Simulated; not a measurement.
# ITmO4Bi2, PBE: a self-consistent calculation at fixed positions

Program: an electronic-structure code (development build), plane waves with its own PAW datasets. The cell is strained, with displaced atoms. It was generated, and needn't be a real material.

## Input

Lengths are in Å, energies in eV and positions fractional. Keys for the starting density, mixing and convergence are left out.

```yaml
crystal:
  lattice:
    - [4.086002, 0.009626, -0.069584]
    - [0.009626, 3.939983, -0.004341]
    - [-0.1712, -0.010681, 9.633062]
  atoms:
    - { symbol: I, position: [0.965887, 0.03183, 0.505457] }
    - { symbol: Tm, position: [0.009059, 0.975346, 0.007588] }
    - { symbol: O, position: [0.497626, 0.987712, 0.866683] }
    - { symbol: O, position: [0.007376, 0.501764, 0.85852] }
    - { symbol: O, position: [0.521118, 0.986051, 0.141912] }
    - { symbol: O, position: [0.013551, 0.483817, 0.131183] }
    - { symbol: Bi, position: [0.493201, 0.502494, 0.738061] }
    - { symbol: Bi, position: [0.510896, 0.493147, 0.250846] }
kpoints:
  mp_grid: { grid: [5, 5, 2], shift: [0.5, 0.5, 0.0] }
magnetization:
  spin_polarized: false
scf:
  occupations: { method: fermi_dirac }
  lower_state_search: "off"
hamiltonian:
  pseudopotentials: { kind: paw }
  xc: pbe
basis:
  ecutwfc: 420
```

## Result

- Free energy: -47490.5921 eV per cell, -5936.3240 eV per atom (its zero depends on the PAW datasets)
- Energy extrapolated to zero smearing: -47490.3592 eV per cell
- Valence electrons: 94
- k-points at the start of the run: 26
- Spin: not polarised

Electrons near each atom are the smooth valence density's integral over a sphere (radii in Å: I 1.40, Tm 1.40, O 0.95, Bi 1.40). The spheres may overlap, only waves up to 11 Å⁻¹ are summed, and the values aren't ionic charges.

| Atom | Electrons |
|---|---|
| I 1 | 15.11 |
| Tm 2 | 20.81 |
| O 3 | 5.59 |
| O 4 | 5.59 |
| O 5 | 5.66 |
| O 6 | 5.65 |
| Bi 7 | 12.60 |
| Bi 8 | 12.67 |

Long-wave Fourier components of the smooth valence density, as its integral over the cell times exp(-iG·r), in electrons:

| h k l | d, Å | Re | Im |
|---|---|---|---|
| 0 0 1 | 9.629 | 20.0 | -0.45 |
| 0 0 2 | 4.814 | 7.29 | -4.28 |
| 1 0 0 | 4.084 | 10.3 | 1.84 |
| 0 1 0 | 3.940 | 10.1 | 0.41 |
| 1 0 -1 | 3.808 | 5.37 | -3.59 |
| 1 0 1 | 3.714 | 8.12 | -3.63 |
| 0 1 -1 | 3.649 | 7.09 | 6.05 |
| 0 1 1 | 3.644 | 5.69 | 4.42 |
| 0 0 3 | 3.210 | -8.37 | -1.12 |
| 1 0 -2 | 3.169 | 42.5 | 2.36 |
| 1 0 2 | 3.062 | 42.3 | -0.27 |
| 0 1 -2 | 3.052 | 41.7 | 1.46 |
| 0 1 2 | 3.046 | 40.9 | -0.40 |
| 1 1 0 | 2.842 | 22.1 | 1.62 |

This state isn't known to be the ground state.
